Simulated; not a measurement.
# AlLiGa, r2SCAN: a self-consistent calculation at fixed positions

Program: an electronic-structure code (development build), plane waves with its own PAW datasets. The cell is a known structure type with other elements put in, then strained and with its atoms displaced. It was generated, and needn't be a real material.

## Input

Lengths are in Å, energies in eV and positions fractional. Keys for the starting density, mixing and convergence are left out.

```yaml
crystal:
  lattice:
    - [-0.003492, 2.955943, 2.963336]
    - [2.952839, 0.00102, 2.958824]
    - [2.952921, 2.951513, 0.000938]
  atoms:
    - { symbol: Al, position: [0.98104, 0.932455, 0.014725] }
    - { symbol: Li, position: [0.47301, 0.539704, 0.495165] }
    - { symbol: Ga, position: [0.21421, 0.22438, 0.264946] }
kpoints:
  mp_grid: { grid: [5, 5, 5], shift: [0.5, 0.5, 0.5] }
magnetization:
  spin_polarized: false
scf:
  occupations: { method: fermi_dirac, width: 0.0121 }
  lower_state_search: "off"
hamiltonian:
  pseudopotentials: { kind: paw }
  xc: r2scan
basis:
  ecutwfc: 500
```

## Result

- Free energy: -4536.0343 eV per cell, -1512.0114 eV per atom (its zero depends on the PAW datasets)
- Energy extrapolated to zero smearing: -4536.0339 eV per cell
- Valence electrons: 19
- k-points at the start of the run: 63
- Spin: not polarised

Electrons near each atom are the smooth valence density's integral over a sphere (radii in Å: Al 1.40, Li 1.40, Ga 1.40). The spheres may overlap, only waves up to 11 Å⁻¹ are summed, and the values aren't ionic charges.

| Atom | Electrons |
|---|---|
| Al 1 | 2.16 |
| Li 2 | 2.99 |
| Ga 3 | 12.35 |

Long-wave Fourier components of the smooth valence density, as its integral over the cell times exp(-iG·r), in electrons:

| h k l | d, Å | Re | Im |
|---|---|---|---|
| 1 0 0 | 3.418 | 0.99 | -9.76 |
| 1 1 1 | 3.413 | -4.10 | 9.82 |
| 0 0 1 | 3.411 | -2.13 | -9.84 |
| 0 1 0 | 3.411 | 0.34 | -8.75 |
| 1 1 0 | 2.961 | -6.18 | -3.33 |
| 0 1 1 | 2.955 | -6.82 | -0.85 |
| 1 0 1 | 2.953 | -6.73 | -0.80 |
| 2 1 1 | 2.093 | 7.67 | 3.68 |
| 1 0 -1 | 2.093 | 8.18 | 2.43 |
| 1 2 1 | 2.090 | 7.73 | 2.58 |
| 1 -1 0 | 2.090 | 8.33 | 1.09 |
| 0 1 -1 | 2.089 | 8.18 | 1.32 |
| 1 1 2 | 2.087 | 8.45 | 1.35 |
| 2 1 0 | 1.786 | -5.10 | 4.88 |

This state isn't known to be the ground state.
